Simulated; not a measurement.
# Li3LaBi2, a composed functional: a self-consistent calculation at fixed positions

Program: an electronic-structure code (development build), plane waves with its own PAW datasets. The cell is a known structure type with other elements put in, at an estimated volume. It was generated, and needn't be a real material.

## Input

Lengths are in Å, energies in eV and positions fractional. Keys for the starting density, mixing and convergence are left out.

```yaml
crystal:
  lattice:
    - [2.317106, 4.013343, 0.0]
    - [-2.317106, 4.013343, 0.0]
    - [0.0, 0.0, 7.38156]
  atoms:
    - { symbol: Li, position: [0.3333, 0.3334, 0.641] }
    - { symbol: Li, position: [0.6667, 0.6666, 0.359] }
    - { symbol: Li, position: [0.0, 0.0, 0.5] }
    - { symbol: La, position: [0.0, 0.0, 0.0] }
    - { symbol: Bi, position: [0.3333, 0.3334, 0.25062] }
    - { symbol: Bi, position: [0.6667, 0.6666, 0.74938] }
kpoints:
  mp_grid: { grid: [3, 3, 1], shift: [0, 0, 0] }
magnetization:
  spin_polarized: false
scf:
  occupations: { method: fermi_dirac, width: 0.0197 }
hamiltonian:
  pseudopotentials: { kind: paw }
  xc:
    exchange: pbe
    correlation: pbe
    exx: { coeff: 0.234, omega: 0.222 }
basis:
  ecutwfc: 420
```

## Result

The hybrid ran on the mesh above. Its free energy and density were then corrected to a 5×5×3 mesh, by adding the change that a PBE run showed between the two meshes.

- Free energy: -31673.7101 eV per cell, -5278.9517 eV per atom (its zero depends on the PAW datasets)
- Valence electrons: 50
- k-points at the start of the run: 4
- Spin: not polarised

Electrons near each atom are the smooth valence density's integral over a sphere (radii in Å: Li 1.40, La 1.40, Bi 1.40). The spheres may overlap, only waves up to 11 Å⁻¹ are summed, and the values aren't ionic charges.

| Atom | Electrons |
|---|---|
| Li 1 | 2.78 |
| Li 2 | 2.78 |
| Li 3 | 2.52 |
| La 4 | 8.15 |
| Bi 5 | 13.09 |
| Bi 6 | 13.09 |

Long-wave Fourier components of the smooth valence density, as its integral over the cell times exp(-iG·r), in electrons:

| h k l | d, Å | Re | Im |
|---|---|---|---|
| 0 0 1 | 7.382 | 2.85 | 0.00 |
| 0 1 0 | 4.013 | -4.52 | 0.00 |
| 1 1 0 | 4.013 | -4.51 | 0.00 |
| 1 0 0 | 4.013 | -4.51 | 0.00 |
| 0 0 2 | 3.691 | -12.9 | 0.00 |
| 0 1 1 | 3.526 | -9.08 | 0.00 |
| 0 1 -1 | 3.526 | 17.8 | 0.00 |
| 1 1 1 | 3.526 | 17.8 | 0.00 |
| 1 1 -1 | 3.526 | -9.08 | 0.00 |
| 1 0 1 | 3.526 | -9.08 | 0.00 |
| 1 0 -1 | 3.526 | 17.8 | 0.00 |
| 0 1 2 | 2.717 | 9.45 | 0.00 |
| 0 1 -2 | 2.717 | 15.3 | 0.00 |
| 1 0 2 | 2.717 | 9.44 | 0.00 |

This state isn't known to be the ground state.
